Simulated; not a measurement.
# BaF4K2, r2SCAN: a self-consistent calculation at fixed positions

Program: an electronic-structure code (development build), plane waves with its own PAW datasets. The cell is a known structure type with other elements put in, at an estimated volume. It was generated, and needn't be a real material.

## Input

Lengths are in Å, energies in eV and positions fractional. Keys for the starting density, mixing and convergence are left out.

```yaml
crystal:
  lattice:
    - [0.0, 4.270905, 0.0]
    - [4.270905, 0.0, 0.0]
    - [2.135452, 2.135452, -6.970338]
  atoms:
    - { symbol: Ba, position: [0.0, 0.0, 0.0] }
    - { symbol: F, position: [0.151, 0.151, 0.698] }
    - { symbol: F, position: [0.849, 0.849, 0.302] }
    - { symbol: K, position: [0.352, 0.352, 0.296] }
    - { symbol: K, position: [0.648, 0.648, 0.704] }
    - { symbol: F, position: [0.0, 0.5, 0.0] }
    - { symbol: F, position: [0.5, 0.0, 0.0] }
kpoints:
  mp_grid: { grid: [5, 5, 3], shift: [0.5, 0.5, 0.0] }
magnetization:
  spin_polarized: false
scf:
  occupations: { method: fermi_dirac }
  lower_state_search: "off"
hamiltonian:
  pseudopotentials: { kind: paw }
  xc: r2scan
basis:
  ecutwfc: 500
```

## Result

- Free energy: -12294.0927 eV per cell, -1756.2990 eV per atom (its zero depends on the PAW datasets)
- Energy extrapolated to zero smearing: -12294.0927 eV per cell
- Valence electrons: 56
- k-points at the start of the run: 24
- Spin: not polarised

Electrons near each atom are the smooth valence density's integral over a sphere (radii in Å: Ba 1.40, F 0.96, K 1.40). The spheres may overlap, only waves up to 11 Å⁻¹ are summed, and the values aren't ionic charges.

| Atom | Electrons |
|---|---|
| Ba 1 | 8.26 |
| F 2 | 6.78 |
| F 3 | 6.78 |
| K 4 | 7.80 |
| K 5 | 7.80 |
| F 6 | 6.88 |
| F 7 | 6.88 |

Long-wave Fourier components of the smooth valence density, as its integral over the cell times exp(-iG·r), in electrons:

| h k l | d, Å | Re | Im |
|---|---|---|---|
| 0 0 1 | 6.970 | 12.9 | 0.00 |
| 0 1 0 | 4.084 | 5.45 | 0.00 |
| 0 1 1 | 4.084 | 5.45 | 0.00 |
| 1 0 0 | 4.084 | 5.45 | 0.00 |
| 1 0 1 | 4.084 | 5.45 | 0.00 |
| 0 0 2 | 3.485 | -2.46 | 0.00 |
| 0 1 2 | 3.144 | 2.84 | 0.00 |
| 0 1 -1 | 3.144 | 2.84 | 0.00 |
| 1 0 2 | 3.144 | 2.84 | 0.00 |
| 1 0 -1 | 3.144 | 2.84 | 0.00 |
| 1 1 1 | 3.020 | 13.9 | 0.00 |
| 1 -1 0 | 3.020 | 13.9 | 0.00 |
| 1 1 0 | 2.771 | -13.8 | 0.00 |
| 1 1 2 | 2.771 | -13.8 | 0.00 |

This state isn't known to be the ground state.
